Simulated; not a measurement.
# ZrO2, PBE: a self-consistent calculation at fixed positions

Program: an electronic-structure code (development build), plane waves with its own PAW datasets. The system is an isolated atom, molecule or cluster in a periodic box.

## Input

Lengths are in Å, energies in eV and positions fractional. Keys for the starting density, mixing and convergence are left out.

```yaml
crystal:
  lattice:
    - [12.628555, 0.0, 0.0]
    - [0.0, 12.628555, 0.0]
    - [0.0, 0.0, 12.628555]
  atoms:
    - { symbol: Zr, position: [0.5, 0.5, 0.5] }
    - { symbol: O, position: [0.5, 0.5, 0.678117491] }
    - { symbol: O, position: [0.5, 0.5, 0.321882509] }
kpoints:
  mp_grid: { grid: [1, 1, 1], shift: [0.0, 0.0, 0.0] }
magnetization:
  spin_polarized: false
scf:
  occupations: { method: fermi_dirac }
  lower_state_search: "off"
hamiltonian:
  pseudopotentials: { kind: paw }
  xc: pbe
basis:
  ecutwfc: 420
```

## Result

- Free energy: -5311.4442 eV per cell, -1770.4814 eV per atom (its zero depends on the PAW datasets)
- Energy extrapolated to zero smearing: -5311.3326 eV per cell
- Valence electrons: 24
- k-points at the start of the run: 1
- Spin: not polarised

Electrons near each atom are the smooth valence density's integral over a sphere (radii in Å: Zr 1.40, O 0.95). The spheres may overlap, only waves up to 11 Å⁻¹ are summed, and the values aren't ionic charges.

| Atom | Electrons |
|---|---|
| Zr 1 | 9.66 |
| O 2 | 5.35 |
| O 3 | 5.35 |

Long-wave Fourier components of the smooth valence density, as its integral over the cell times exp(-iG·r), in electrons:

| h k l | d, Å | Re | Im |
|---|---|---|---|
| 0 0 1 | 12.629 | -15.9 | 0.00 |
| 0 1 0 | 12.629 | -23.3 | 0.00 |
| 1 0 0 | 12.629 | -23.3 | 0.00 |
| 0 1 1 | 8.930 | 15.4 | 0.00 |
| 0 1 -1 | 8.930 | 15.4 | 0.00 |
| 1 0 1 | 8.930 | 15.4 | 0.00 |
| 1 0 -1 | 8.930 | 15.4 | 0.00 |
| 1 1 0 | 8.930 | 22.6 | 0.00 |
| 1 -1 0 | 8.930 | 22.6 | 0.00 |
| 1 1 1 | 7.291 | -15.0 | 0.00 |
| 1 1 -1 | 7.291 | -15.0 | 0.00 |
| 1 -1 1 | 7.291 | -15.0 | 0.00 |
| 1 -1 -1 | 7.291 | -15.0 | 0.00 |
| 0 0 2 | 6.314 | 1.48 | 0.00 |

This state isn't known to be the ground state.
